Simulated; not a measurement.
# SrAs2Cu4, PBE with spin-orbit coupling: a self-consistent calculation at fixed positions

Program: an electronic-structure code (development build), plane waves with its own PAW datasets. The cell is strained, with displaced atoms. It was generated, and needn't be a real material.

## Input

Lengths are in Å, energies in eV and positions fractional. Keys for the starting density, mixing and convergence are left out.

```yaml
crystal:
  lattice:
    - [2.120986, 3.631163, 0.003946]
    - [-2.111026, 3.625412, 0.007179]
    - [-0.009332, -2.406912, 7.850682]
  atoms:
    - { symbol: Sr, position: [0.019886, 0.991267, 0.997299] }
    - { symbol: As, position: [0.247193, 0.260409, 0.756273] }
    - { symbol: As, position: [0.7252, 0.778258, 0.226298] }
    - { symbol: Cu, position: [0.145372, 0.154992, 0.439692], spin: 1, spin_axis: [-0.00114, -0.29312, 0.95608] }
    - { symbol: Cu, position: [0.802397, 0.91194, 0.559553], spin: 1, spin_axis: [-0.00114, -0.29312, 0.95608] }
    - { symbol: Cu, position: [0.391354, 0.440183, 0.280318], spin: 1, spin_axis: [-0.00114, -0.29312, 0.95608] }
    - { symbol: Cu, position: [0.561976, 0.569982, 0.701259], spin: 1, spin_axis: [-0.00114, -0.29312, 0.95608] }
kpoints:
  mp_grid: { grid: [5, 5, 3], shift: [0.5, 0.0, 0.5] }
magnetization:
  noncollinear: true
  spin_orbit: true
scf:
  occupations: { method: cold, width: 0.0828 }
hamiltonian:
  pseudopotentials: { kind: paw_fr }
  xc: pbe
basis:
  ecutwfc: 420
```

## Result

- Free energy: -39761.5203 eV per cell, -5680.2172 eV per atom (its zero depends on the PAW datasets)
- Energy extrapolated to zero smearing: -39761.5201 eV per cell
- Valence electrons: 116
- k-points at the start of the run: 75
- Spin: spinor wavefunctions, with every site's spin moment under 0.01 μB

Electrons near each atom are the smooth valence density's integral over a sphere (radii in Å: Sr 1.40, As 1.40, Cu 1.40). The spheres may overlap, only waves up to 11 Å⁻¹ are summed, and the values aren't ionic charges.

| Atom | Electrons |
|---|---|
| Sr 1 | 8.15 |
| As 2 | 14.27 |
| As 3 | 14.24 |
| Cu 4 | 18.49 |
| Cu 5 | 18.49 |
| Cu 6 | 18.62 |
| Cu 7 | 18.63 |

Long-wave Fourier components of the smooth valence density, as its integral over the cell times exp(-iG·r), in electrons:

| h k l | d, Å | Re | Im |
|---|---|---|---|
| 0 0 1 | 7.854 | -31.4 | -0.31 |
| 0 0 2 | 3.927 | -21.4 | -5.48 |
| 1 0 0 | 3.617 | -8.00 | -2.36 |
| 0 1 0 | 3.610 | 0.27 | -3.65 |
| 1 1 -1 | 3.584 | -6.43 | -2.91 |
| 1 0 -1 | 3.495 | 1.62 | -0.13 |
| 0 1 -1 | 3.485 | -9.84 | 5.08 |
| 1 1 0 | 3.470 | -6.80 | 2.85 |
| 1 0 1 | 3.109 | -5.63 | -3.11 |
| 0 1 1 | 3.107 | -6.15 | 4.52 |
| 1 1 -2 | 3.085 | -4.26 | -2.11 |
| 1 0 -2 | 2.890 | 9.37 | -1.37 |
| 0 1 -2 | 2.882 | 18.8 | -1.75 |
| 1 1 1 | 2.879 | 17.3 | 3.02 |

This state isn't known to be the ground state.
